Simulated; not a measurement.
# Fe2V4O8, r2SCAN: a self-consistent calculation at fixed positions

Program: an electronic-structure code (development build), plane waves with its own PAW datasets. The cell is strained, with displaced atoms. It was generated, and needn't be a real material.

## Input

Lengths are in Å, energies in eV and positions fractional. Keys for the starting density, mixing and convergence are left out.

```yaml
crystal:
  lattice:
    - [0.137169, 4.243751, 4.276952]
    - [4.266661, 0.100702, 4.313419]
    - [4.314707, 4.328263, 0.052657]
  atoms:
    - { symbol: Fe, position: [0.003205, 0.012856, 0.977517] }
    - { symbol: Fe, position: [0.226049, 0.261423, 0.252663] }
    - { symbol: V, position: [0.621135, 0.637379, 0.609652] }
    - { symbol: V, position: [0.142198, 0.624744, 0.605594] }
    - { symbol: V, position: [0.617752, 0.608093, 0.124841] }
    - { symbol: V, position: [0.638158, 0.12623, 0.646406] }
    - { symbol: O, position: [0.39941, 0.366577, 0.382669] }
    - { symbol: O, position: [0.447316, 0.836749, 0.883901] }
    - { symbol: O, position: [0.388396, 0.367469, 0.873116] }
    - { symbol: O, position: [0.862724, 0.385654, 0.861583] }
    - { symbol: O, position: [0.862034, 0.427759, 0.361008] }
    - { symbol: O, position: [0.836152, 0.858288, 0.882477] }
    - { symbol: O, position: [0.377002, 0.845779, 0.382293] }
    - { symbol: O, position: [0.8646, 0.870602, 0.431211] }
kpoints:
  mp_grid: { grid: [4, 4, 4], shift: [0.0, 0.0, 0.0] }
magnetization:
  spin_polarized: false
scf:
  occupations: { method: fermi_dirac }
  lower_state_search: "off"
hamiltonian:
  pseudopotentials: { kind: paw }
  xc: r2scan
basis:
  ecutwfc: 500
```

## Result

- Free energy: -25190.8099 eV per cell, -1799.3436 eV per atom (its zero depends on the PAW datasets)
- Energy extrapolated to zero smearing: -25190.5275 eV per cell
- Valence electrons: 132
- k-points at the start of the run: 36
- Spin: not polarised

Electrons near each atom are the smooth valence density's integral over a sphere (radii in Å: Fe 1.40, V 1.40, O 0.95). The spheres may overlap, only waves up to 11 Å⁻¹ are summed, and the values aren't ionic charges.

| Atom | Electrons |
|---|---|
| Fe 1 | 15.68 |
| Fe 2 | 16.31 |
| V 3 | 12.63 |
| V 4 | 12.66 |
| V 5 | 13.19 |
| V 6 | 12.83 |
| O 7 | 5.72 |
| O 8 | 5.82 |
| O 9 | 5.73 |
| O 10 | 5.76 |
| O 11 | 5.81 |
| O 12 | 5.77 |
| O 13 | 5.75 |
| O 14 | 5.74 |

Long-wave Fourier components of the smooth valence density, as the integral over the cell of the density times exp(-iG·r), in electrons:

| h k l | d, Å | Re | Im |
|---|---|---|---|
| 1 1 1 | 5.010 | -5.77 | -2.78 |
| 0 0 1 | 4.928 | -3.13 | 3.94 |
| 0 1 0 | 4.853 | -5.62 | 3.01 |
| 1 0 0 | 4.798 | -3.93 | 5.06 |
| 1 1 0 | 4.268 | -0.05 | -2.26 |
| 1 0 1 | 4.233 | -5.57 | 0.86 |
| 0 1 1 | 4.218 | 1.27 | 1.88 |
| 1 1 2 | 3.055 | 23.0 | 0.16 |
| 1 2 1 | 3.032 | 22.7 | -2.27 |
| 2 1 1 | 3.010 | 23.8 | 4.28 |
| 0 1 -1 | 3.001 | 22.2 | -9.07 |
| 1 0 -1 | 2.970 | 23.1 | 2.76 |
| 1 -1 0 | 2.925 | 23.5 | 5.61 |
| 2 2 1 | 2.597 | 21.1 | -26.8 |

This state isn't known to be the ground state. Spin polarisation was switched off, and a magnetic state may lie much lower.
